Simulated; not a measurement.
# LaHg2, r2SCAN: a self-consistent calculation at fixed positions

Program: an electronic-structure code (development build), plane waves with its own PAW datasets. The cell is a known structure type with other elements put in, at an estimated volume, with no exact symmetry. It was generated, and needn't be a real material.

## Input

Lengths are in Å, energies in eV and positions fractional. Keys for the starting density, mixing and convergence are left out.

```yaml
crystal:
  lattice:
    - [2.43200548, 4.46326176, -0.09155398]
    - [-2.38421557, 4.43567034, 0.0773814]
    - [-0.12402686, -0.00600712, 3.68611136]
  atoms:
    - { symbol: La, position: [0.06118, 0.976323, 0.994114] }
    - { symbol: Hg, position: [0.235992, 0.338369, 0.404198] }
    - { symbol: Hg, position: [0.685621, 0.617025, 0.516681] }
kpoints:
  mp_grid: { grid: [4, 4, 5], shift: [0.0, 0.5, 0.0] }
magnetization:
  spin_polarized: false
scf:
  occupations: { method: methfessel_paxton, width: 0.1288 }
  lower_state_search: "off"
hamiltonian:
  pseudopotentials: { kind: paw }
  xc: r2scan
basis:
  ecutwfc: 500
```

## Result

- Free energy: -33920.6138 eV per cell, -11306.8713 eV per atom (its zero depends on the PAW datasets)
- Energy extrapolated to zero smearing: -33920.6132 eV per cell
- Valence electrons: 51
- k-points at the start of the run: 40
- Spin: not polarised

Electrons near each atom are the smooth valence density's integral over a sphere (radii in Å: La 1.40, Hg 1.40). The spheres may overlap, only waves up to 11 Å⁻¹ are summed, and the values aren't ionic charges.

| Atom | Electrons |
|---|---|
| La 1 | 8.23 |
| Hg 2 | 18.88 |
| Hg 3 | 18.85 |

Long-wave Fourier components of the smooth valence density, as its integral over the cell times exp(-iG·r), in electrons:

| h k l | d, Å | Re | Im |
|---|---|---|---|
| 1 1 0 | 4.449 | -13.0 | -9.49 |
| 1 0 0 | 4.249 | 1.00 | -3.62 |
| 0 1 0 | 4.210 | -13.6 | -1.87 |
| 0 0 1 | 3.679 | -21.0 | -6.51 |
| 1 0 -1 | 2.871 | 15.2 | -1.50 |
| 0 1 1 | 2.855 | 10.9 | 3.66 |
| 1 1 -1 | 2.839 | 11.7 | 0.24 |
| 1 1 1 | 2.832 | 20.2 | 11.7 |
| 1 0 1 | 2.700 | -0.83 | -3.19 |
| 0 1 -1 | 2.693 | 22.7 | -1.77 |
| 2 1 0 | 2.537 | 16.8 | 8.96 |
| 1 2 0 | 2.512 | 20.8 | 10.3 |
| 1 -1 0 | 2.404 | 19.1 | 0.53 |
| 2 2 0 | 2.225 | 0.08 | -2.66 |

This state isn't known to be the ground state.
